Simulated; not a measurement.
# F, r2SCAN: a self-consistent calculation at fixed positions

Program: an electronic-structure code (development build), plane waves with its own PAW datasets. The system is an isolated atom, molecule or cluster in a periodic box.

## Input

Lengths are in Å, energies in eV and positions fractional. Keys for the starting density, mixing and convergence are left out.

```yaml
crystal:
  lattice:
    - [7.674089, 0.0, 0.0]
    - [0.0, 7.674089, 0.0]
    - [0.0, 0.0, 7.674089]
  atoms:
    - { symbol: F, position: [0.5, 0.5, 0.5], spin: 1.0 }
kpoints:
  mp_grid: { grid: [1, 1, 1], shift: [0.0, 0.0, 0.0] }
magnetization:
  spin_polarized: true
scf:
  occupations: { method: fermi_dirac }
hamiltonian:
  pseudopotentials: { kind: paw }
  xc: r2scan
basis:
  ecutwfc: 500
```

## Result

- Free energy: -805.9768 eV per cell, -805.9768 eV per atom (its zero depends on the PAW datasets)
- Energy extrapolated to zero smearing: -805.9768 eV per cell
- Valence electrons: 7
- k-points at the start of the run: 1 (the crystal's symmetry wasn't imposed)
- Spin: collinear
- Total spin moment of the cell: about 1.0 μB

Electrons near each atom are the smooth valence density's integral over a sphere (radii in Å: F 0.96). The spheres may overlap, only waves up to 11 Å⁻¹ are summed, and the values aren't ionic charges. The spin moments are the program's own, from other spheres that don't overlap.

| Atom | Electrons | Spin moment, μB |
|---|---|---|
| F 1 | 6.26 | 1.00 |

Long-wave Fourier components of the smooth valence density, as its integral over the cell times exp(-iG·r), in electrons:

| h k l | d, Å | Re | Im |
|---|---|---|---|
| 0 0 1 | 7.674 | -6.69 | 0.00 |
| 0 1 0 | 7.674 | -6.69 | 0.00 |
| 1 0 0 | 7.674 | -6.66 | 0.00 |
| 0 1 1 | 5.426 | 6.47 | 0.00 |
| 0 1 -1 | 5.426 | 6.35 | 0.00 |
| 1 0 1 | 5.426 | 6.38 | 0.00 |
| 1 0 -1 | 5.426 | 6.38 | 0.00 |
| 1 1 0 | 5.426 | 6.38 | 0.00 |
| 1 -1 0 | 5.426 | 6.38 | 0.00 |
| 1 1 1 | 4.431 | -6.17 | 0.00 |
| 1 1 -1 | 4.431 | -6.06 | 0.00 |
| 1 -1 1 | 4.431 | -6.06 | 0.00 |
| 1 -1 -1 | 4.431 | -6.17 | 0.00 |
| 0 0 2 | 3.837 | 5.89 | 0.00 |

This state isn't known to be the ground state.
